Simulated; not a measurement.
# Zn4Zr2, r2SCAN: a self-consistent calculation at fixed positions

Program: an electronic-structure code (development build), plane waves with its own PAW datasets. The cell is a known structure type with other elements put in, then strained and with its atoms displaced. It was generated, and needn't be a real material.

## Input

Lengths are in Å, energies in eV and positions fractional. Keys for the starting density, mixing and convergence are left out.

```yaml
crystal:
  lattice:
    - [3.655553, 0.003967, 0.004372]
    - [1.819938, -7.184705, 0.035219]
    - [-0.004339, 0.016591, -3.625061]
  atoms:
    - { symbol: Zn, position: [0.725172, 0.495235, 0.719191] }
    - { symbol: Zn, position: [0.23453, 0.50186, 0.253395] }
    - { symbol: Zr, position: [0.103551, 0.797432, 0.777549] }
    - { symbol: Zr, position: [0.913352, 0.221638, 0.24873] }
    - { symbol: Zn, position: [0.432356, 0.144907, 0.803998] }
    - { symbol: Zn, position: [0.551605, 0.875146, 0.23565] }
kpoints:
  mp_grid: { grid: [5, 3, 5], shift: [0.5, 0.5, 0.5] }
magnetization:
  spin_polarized: false
scf:
  occupations: { method: fermi_dirac }
  lower_state_search: "off"
hamiltonian:
  pseudopotentials: { kind: paw }
  xc: r2scan
basis:
  ecutwfc: 500
```

## Result

- Free energy: -21690.8699 eV per cell, -3615.1450 eV per atom (its zero depends on the PAW datasets)
- Energy extrapolated to zero smearing: -21690.7756 eV per cell
- Valence electrons: 72
- k-points at the start of the run: 38
- Spin: not polarised

Electrons near each atom are the smooth valence density's integral over a sphere (radii in Å: Zn 1.40, Zr 1.40). The spheres may overlap, only waves up to 11 Å⁻¹ are summed, and the values aren't ionic charges.

| Atom | Electrons |
|---|---|
| Zn 1 | 11.61 |
| Zn 2 | 11.62 |
| Zr 3 | 10.18 |
| Zr 4 | 10.27 |
| Zn 5 | 11.70 |
| Zn 6 | 11.69 |

Long-wave Fourier components of the smooth valence density, as the integral over the cell of the density times exp(-iG·r), in electrons:

| h k l | d, Å | Re | Im |
|---|---|---|---|
| 0 1 0 | 7.186 | -2.61 | -1.44 |
| 0 0 1 | 3.625 | 3.26 | -0.80 |
| 0 2 0 | 3.593 | 3.49 | 2.17 |
| 1 0 0 | 3.545 | -6.01 | -1.55 |
| 1 1 0 | 3.541 | -5.06 | -0.89 |
| 0 1 -1 | 3.248 | 3.87 | -0.48 |
| 0 1 1 | 3.225 | 5.44 | -0.93 |
| 1 -1 0 | 2.909 | -9.39 | -0.63 |
| 1 2 0 | 2.903 | -10.5 | 1.07 |
| 0 2 -1 | 2.564 | -12.7 | -0.09 |
| 0 2 1 | 2.540 | 6.65 | -2.81 |
| 1 1 -1 | 2.539 | -4.51 | -0.53 |
| 1 0 -1 | 2.534 | 2.28 | -1.00 |
| 1 0 1 | 2.534 | -6.49 | -4.19 |

This state isn't known to be the ground state.
